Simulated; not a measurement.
# Y4F4S3, PBEsol: a self-consistent calculation at fixed positions

Program: an electronic-structure code (development build), plane waves with its own PAW datasets. The cell is a crystal's, with a point defect. It was generated, and needn't be a real material.

## Input

Lengths are in Å, energies in eV and positions fractional. Keys for the starting density, mixing and convergence are left out.

```yaml
crystal:
  lattice:
    - [4.061837, -0.027901, 0.071558]
    - [-2.055082, 3.29728, 0.021519]
    - [0.294444, 0.27224, 16.188768]
  atoms:
    - { symbol: "Y", position: [0.341256, 0.669525, 0.24854] }
    - { symbol: "Y", position: [0.66826, 0.332369, 0.745732] }
    - { symbol: F, position: [0.338058, 0.65732, 0.752131] }
    - { symbol: F, position: [0.666694, 0.338989, 0.246703] }
    - { symbol: S, position: [0.323133, 0.664825, 0.085583] }
    - { symbol: S, position: [0.649025, 0.314618, 0.58508] }
    - { symbol: S, position: [0.66172, 0.327236, 0.913781] }
    - { symbol: F, position: [0.008727, 0.003461, 0.249528] }
    - { symbol: F, position: [0.992976, 0.998525, 0.748548] }
    - { symbol: "Y", position: [0.004034, 0.006996, 0.001344] }
    - { symbol: "Y", position: [0.99517, 0.993259, 0.502083] }
kpoints:
  mp_grid: { grid: [5, 6, 2], shift: [0.0, 0.0, 0.0] }
magnetization:
  spin_polarized: false
scf:
  occupations: { method: cold, width: 0.2436 }
hamiltonian:
  pseudopotentials: { kind: paw }
  xc: pbesol
basis:
  ecutwfc: 420
```

## Result

- Free energy: -21056.3186 eV per cell, -1914.2108 eV per atom (its zero depends on the PAW datasets)
- Energy extrapolated to zero smearing: -21056.3171 eV per cell
- Valence electrons: 90
- k-points at the start of the run: 32
- Spin: not polarised

Electrons near each atom are the smooth valence density's integral over a sphere (radii in Å: Y 1.40, F 0.96, S 1.32). The spheres may overlap, only waves up to 11 Å⁻¹ are summed, and the values aren't ionic charges.

| Atom | Electrons |
|---|---|
| Y 1 | 8.92 |
| Y 2 | 8.99 |
| F 3 | 6.77 |
| F 4 | 6.77 |
| S 5 | 5.51 |
| S 6 | 5.51 |
| S 7 | 5.46 |
| F 8 | 6.77 |
| F 9 | 6.77 |
| Y 10 | 8.98 |
| Y 11 | 8.83 |

Long-wave Fourier components of the smooth valence density, as its integral over the cell times exp(-iG·r), in electrons:

| h k l | d, Å | Re | Im |
|---|---|---|---|
| 0 0 1 | 16.174 | 5.01 | 3.05 |
| 0 0 2 | 8.087 | -19.3 | -6.01 |
| 0 0 3 | 5.391 | -0.43 | 4.76 |
| 0 0 4 | 4.043 | 45.6 | -2.36 |
| 1 -1 0 | 3.476 | 7.33 | -2.57 |
| 1 0 0 | 3.429 | 6.17 | 2.68 |
| 1 -1 1 | 3.407 | 2.36 | 1.94 |
| 1 -1 -1 | 3.390 | -5.28 | 3.28 |
| 1 0 1 | 3.388 | -6.04 | -3.71 |
| 1 0 -1 | 3.322 | 3.75 | -1.87 |
| 0 1 0 | 3.282 | 6.75 | -2.96 |
| 0 1 1 | 3.238 | 2.69 | 1.25 |
| 0 0 5 | 3.235 | -2.34 | 1.46 |
| 1 0 2 | 3.214 | 7.28 | 1.97 |

This state isn't known to be the ground state.
